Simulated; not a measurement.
# Ba3MgTa2O9, PBE: a self-consistent calculation at fixed positions

Program: an electronic-structure code (development build), plane waves with its own PAW datasets. The cell matches entry 4000400 of the Crystallography Open Database, at 1.035 times its volume per atom.

## Input

Lengths are in Å, energies in eV and positions fractional. Keys for the starting density, mixing and convergence are left out.

```yaml
crystal:
  lattice:
    - [5.841122, 0.0, 0.0]
    - [-2.920556, 5.058559, 0.0]
    - [0.0, 0.0, 7.17641]
  atoms:
    - { symbol: Ba, position: [0.33333, 0.66667, 0.665] }
    - { symbol: Ba, position: [0.66667, 0.33333, 0.335] }
    - { symbol: Ba, position: [0.0, 0.0, 0.0] }
    - { symbol: Mg, position: [0.0, 0.0, 0.5] }
    - { symbol: Ta, position: [0.33333, 0.66667, 0.1776] }
    - { symbol: Ta, position: [0.66667, 0.33333, 0.8224] }
    - { symbol: O, position: [0.5, 0.0, 0.0] }
    - { symbol: O, position: [0.0, 0.5, 0.0] }
    - { symbol: O, position: [0.5, 0.5, 0.0] }
    - { symbol: O, position: [0.17082, 0.34164, 0.32515] }
    - { symbol: O, position: [0.65836, 0.82918, 0.32515] }
    - { symbol: O, position: [0.17082, 0.82918, 0.32515] }
    - { symbol: O, position: [0.34164, 0.17082, 0.67485] }
    - { symbol: O, position: [0.82918, 0.65836, 0.67485] }
    - { symbol: O, position: [0.82918, 0.17082, 0.67485] }
kpoints:
  mp_grid: { grid: [4, 4, 3], shift: [0.0, 0.0, 0.5] }
magnetization:
  spin_polarized: false
scf:
  occupations: { method: fermi_dirac }
  lower_state_search: "off"
hamiltonian:
  pseudopotentials: { kind: paw }
  xc: pbe
basis:
  ecutwfc: 420
```

## Result

- Free energy: -44766.8108 eV per cell, -2984.4541 eV per atom (its zero depends on the PAW datasets)
- Energy extrapolated to zero smearing: -44766.8108 eV per cell
- Valence electrons: 120
- k-points at the start of the run: 9
- Spin: not polarised

Electrons near each atom are the smooth valence density's integral over a sphere (radii in Å: Ba 1.40, Mg 1.40, Ta 1.40, O 0.95). The spheres may overlap, only waves up to 11 Å⁻¹ are summed, and the values aren't ionic charges.

| Atom | Electrons |
|---|---|
| Ba 1 | 7.38 |
| Ba 2 | 7.38 |
| Ba 3 | 7.38 |
| Mg 4 | 9.41 |
| Ta 5 | 11.73 |
| Ta 6 | 11.73 |
| O 7 | 5.72 |
| O 8 | 5.72 |
| O 9 | 5.72 |
| O 10 | 5.72 |
| O 11 | 5.72 |
| O 12 | 5.72 |
| O 13 | 5.72 |
| O 14 | 5.72 |
| O 15 | 5.72 |

Long-wave Fourier components of the smooth valence density, as its integral over the cell times exp(-iG·r), in electrons:

| h k l | d, Å | Re | Im |
|---|---|---|---|
| 0 0 1 | 7.176 | 2.04 | 0.00 |
| 0 1 0 | 5.059 | -2.16 | 0.00 |
| 1 -1 0 | 5.059 | -2.16 | 0.00 |
| 1 0 0 | 5.059 | -2.16 | 0.00 |
| 0 1 1 | 4.135 | 3.09 | 0.00 |
| 0 1 -1 | 4.135 | -24.6 | 0.00 |
| 1 -1 1 | 4.135 | 3.09 | 0.00 |
| 1 -1 -1 | 4.135 | -24.6 | 0.00 |
| 1 0 1 | 4.135 | -24.6 | 0.00 |
| 1 0 -1 | 4.135 | 3.09 | 0.00 |
| 0 0 2 | 3.588 | -4.31 | 0.00 |
| 0 1 2 | 2.927 | 15.9 | 0.00 |
| 0 1 -2 | 2.927 | 2.33 | 0.00 |
| 1 0 2 | 2.927 | 2.33 | 0.00 |

This state isn't known to be the ground state.
